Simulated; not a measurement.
# Cu20Sr4, BLYP +U: a self-consistent calculation at fixed positions

Program: an electronic-structure code (development build), plane waves with its own PAW datasets. The cell is strained, with displaced atoms. It was generated, and needn't be a real material.

## Input

Lengths are in Å, energies in eV and positions fractional. Keys for the starting density, mixing and convergence are left out.

```yaml
crystal:
  lattice:
    - [8.004614, 4.618767, 0.008701]
    - [-2.663506, 4.610629, 0.021707]
    - [5.324027, 0.036945, 8.120621]
  atoms:
    - { symbol: Cu, position: [0.148542, 0.507354, 0.99849] }
    - { symbol: Cu, position: [0.675566, 0.993472, 0.009171] }
    - { symbol: Cu, position: [0.389312, 0.265043, 0.507345] }
    - { symbol: Cu, position: [0.904059, 0.713792, 0.504974] }
    - { symbol: Cu, position: [0.333846, 0.986069, 0.000216] }
    - { symbol: Cu, position: [0.080134, 0.271477, 0.50926] }
    - { symbol: Cu, position: [0.834966, 0.510273, 0.008599] }
    - { symbol: Cu, position: [0.586539, 0.757179, 0.487221] }
    - { symbol: Sr, position: [0.99461, 0.033904, 0.004397] }
    - { symbol: Sr, position: [0.497273, 0.529904, 0.001536] }
    - { symbol: Sr, position: [0.260445, 0.726794, 0.474641] }
    - { symbol: Sr, position: [0.758223, 0.240521, 0.501256] }
    - { symbol: Cu, position: [0.129696, 0.895376, 0.258051] }
    - { symbol: Cu, position: [0.616518, 0.390031, 0.248546] }
    - { symbol: Cu, position: [0.377463, 0.655733, 0.73906] }
    - { symbol: Cu, position: [0.881199, 0.119679, 0.751301] }
    - { symbol: Cu, position: [0.143069, 0.365911, 0.244847] }
    - { symbol: Cu, position: [0.642529, 0.881916, 0.239775] }
    - { symbol: Cu, position: [0.403488, 0.097449, 0.732607] }
    - { symbol: Cu, position: [0.874114, 0.61238, 0.759363] }
    - { symbol: Cu, position: [0.373652, 0.103365, 0.239945] }
    - { symbol: Cu, position: [0.122178, 0.368642, 0.754828] }
    - { symbol: Cu, position: [0.859704, 0.631398, 0.246756] }
    - { symbol: Cu, position: [0.634822, 0.886136, 0.742118] }
kpoints:
  mp_grid: { grid: [3, 4, 3], shift: [0.5, 0.0, 0.5] }
magnetization:
  spin_polarized: false
scf:
  occupations: { method: fermi_dirac, width: 0.0114 }
  lower_state_search: "off"
hamiltonian:
  pseudopotentials: { kind: paw }
  xc: blyp
  hubbard:
    projectors: all-electron-ortho-atomic
    sites: [{ species: Cu, l: d, u: 2.09, j: 0.99 }]
basis:
  ecutwfc: 420
```

## Result

- Free energy: -146911.0638 eV per cell, -6121.2943 eV per atom (its zero depends on the PAW datasets)
- Energy extrapolated to zero smearing: -146911.0624 eV per cell
- Valence electrons: 420
- k-points at the start of the run: 19
- Spin: not polarised

Electrons near each atom are the smooth valence density's integral over a sphere (radii in Å: Cu 1.40, Sr 1.40). The spheres may overlap, only waves up to 11 Å⁻¹ are summed, and the values aren't ionic charges.

| Atom | Electrons |
|---|---|
| Cu 1 | 18.48 |
| Cu 2 | 18.63 |
| Cu 3 | 18.55 |
| Cu 4 | 18.56 |
| Cu 5 | 18.63 |
| Cu 6 | 18.64 |
| Cu 7 | 18.69 |
| Cu 8 | 18.68 |
| Sr 9 | 8.09 |
| Sr 10 | 8.06 |
| Sr 11 | 8.13 |
| Sr 12 | 8.06 |
| Cu 13 | 18.55 |
| Cu 14 | 18.62 |
| Cu 15 | 18.55 |
| Cu 16 | 18.57 |
| Cu 17 | 18.59 |
| Cu 18 | 18.65 |
| Cu 19 | 18.58 |
| Cu 20 | 18.61 |
| Cu 21 | 18.67 |
| Cu 22 | 18.63 |
| Cu 23 | 18.62 |
| Cu 24 | 18.62 |

Eigenvalues of the Hubbard occupation matrices (for one spin):

- Cu 1 3d: 0.98 0.98 0.99 0.99 0.99
- Cu 2 3d: 0.98 0.98 0.99 0.99 0.99
- Cu 3 3d: 0.98 0.98 0.99 0.99 0.99
- Cu 4 3d: 0.98 0.98 0.99 0.99 0.99
- Cu 5 3d: 0.98 0.98 0.99 0.99 0.99
- Cu 6 3d: 0.98 0.98 0.99 0.99 0.99
- Cu 7 3d: 0.98 0.98 0.99 0.99 0.99
- Cu 8 3d: 0.98 0.98 0.99 0.99 0.99
- Cu 13 3d: 0.98 0.98 0.98 0.99 0.99
- Cu 14 3d: 0.98 0.98 0.98 0.99 0.99
- Cu 15 3d: 0.98 0.98 0.98 0.99 0.99
- Cu 16 3d: 0.98 0.98 0.98 0.99 0.99
- Cu 17 3d: 0.98 0.98 0.98 0.99 0.99
- Cu 18 3d: 0.98 0.98 0.98 0.99 0.99
- Cu 19 3d: 0.98 0.98 0.98 0.99 0.99
- Cu 20 3d: 0.98 0.98 0.98 0.99 0.99
- Cu 21 3d: 0.98 0.98 0.98 0.99 0.99
- Cu 22 3d: 0.98 0.98 0.98 0.99 0.99
- Cu 23 3d: 0.98 0.98 0.98 0.99 0.99
- Cu 24 3d: 0.98 0.98 0.98 0.99 0.99

Long-wave Fourier components of the smooth valence density, as the integral over the cell of the density times exp(-iG·r), in electrons:

| h k l | d, Å | Re | Im |
|---|---|---|---|
| 0 0 1 | 8.127 | 0.33 | -2.62 |
| 1 0 1 | 8.040 | 2.73 | 8.36 |
| 1 0 0 | 8.027 | 0.91 | 4.21 |
| 0 1 0 | 5.072 | 1.16 | 6.67 |
| 0 1 -1 | 5.048 | 3.26 | 2.28 |
| 1 0 2 | 4.678 | 7.30 | 5.10 |
| 1 0 -1 | 4.670 | 4.94 | 1.10 |
| 2 0 1 | 4.621 | -97.9 | 12.9 |
| 1 -1 1 | 4.615 | -106 | -17.0 |
| 1 1 0 | 4.612 | -116 | -11.3 |
| 0 0 2 | 4.064 | -39.9 | -12.5 |
| 1 1 1 | 4.025 | 2.52 | -2.02 |
| 1 -1 0 | 4.024 | -3.05 | 8.28 |
| 2 0 2 | 4.020 | 6.08 | 4.60 |

This state isn't known to be the ground state.
